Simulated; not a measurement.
# Nd2RuMg3, a composed functional: a self-consistent calculation at fixed positions

Program: an electronic-structure code (development build), plane waves with its own PAW datasets. The cell is a crystal's, with a point defect. It was generated, and needn't be a real material.

## Input

Lengths are in Å, energies in eV and positions fractional. Keys for the starting density, mixing and convergence are left out.

```yaml
crystal:
  lattice:
    - [0.04124, 4.534897, 4.416765]
    - [4.415092, -0.013298, 4.471303]
    - [4.336061, 4.510404, 0.065733]
  atoms:
    - { symbol: Nd, position: [0.036734, 0.994877, 0.945495] }
    - { symbol: Nd, position: [0.206011, 0.288466, 0.263628] }
    - { symbol: Ru, position: [0.626036, 0.643295, 0.589295] }
    - { symbol: Mg, position: [0.212215, 0.66304, 0.551099] }
    - { symbol: Mg, position: [0.640522, 0.634585, 0.205651] }
    - { symbol: Mg, position: [0.664582, 0.096183, 0.631309] }
kpoints:
  mp_grid: { grid: [4, 4, 4], shift: [0.0, 0.0, 0.0] }
magnetization:
  spin_polarized: false
scf:
  occupations: { method: tetrahedron }
  lower_state_search: "off"
hamiltonian:
  pseudopotentials: { kind: paw }
  xc:
    exchange: { pbe: { weight: 1.0, kappa: 0.469, mu: 0.1067 } }
    correlation: { pbe: { weight: 1.0, beta: 0.0346 } }
basis:
  ecutwfc: 420
```

## Result

- Free energy: -25971.1816 eV per cell, -4328.5303 eV per atom (its zero depends on the PAW datasets)
- Valence electrons: 74
- k-points at the start of the run: 36
- Spin: not polarised

Electrons near each atom are the smooth valence density's integral over a sphere (radii in Å: Nd 1.40, Ru 1.40, Mg 1.40). The spheres may overlap, only waves up to 11 Å⁻¹ are summed, and the values aren't ionic charges.

| Atom | Electrons |
|---|---|
| Nd 1 | 11.44 |
| Nd 2 | 11.46 |
| Ru 3 | 14.85 |
| Mg 4 | 9.01 |
| Mg 5 | 9.18 |
| Mg 6 | 8.84 |

Long-wave Fourier components of the smooth valence density, as its integral over the cell times exp(-iG·r), in electrons:

| h k l | d, Å | Re | Im |
|---|---|---|---|
| 0 1 0 | 5.173 | -3.57 | 9.78 |
| 1 1 1 | 5.152 | -3.74 | 12.1 |
| 1 0 0 | 5.086 | -4.37 | 2.91 |
| 0 0 1 | 5.049 | -14.2 | 1.07 |
| 1 0 1 | 4.529 | 5.97 | -6.06 |
| 1 1 0 | 4.410 | 3.43 | -8.88 |
| 0 1 1 | 4.354 | 6.34 | 1.06 |
| 2 1 1 | 3.164 | 11.0 | -2.06 |
| 0 1 -1 | 3.155 | 14.7 | -16.0 |
| 1 -1 0 | 3.152 | 16.4 | 7.68 |
| 1 2 1 | 3.142 | 7.67 | -9.90 |
| 1 1 2 | 3.125 | 14.9 | 5.54 |
| 1 0 -1 | 3.057 | 18.0 | -1.80 |
| 1 -1 1 | 2.726 | 9.47 | -18.0 |

This state isn't known to be the ground state.
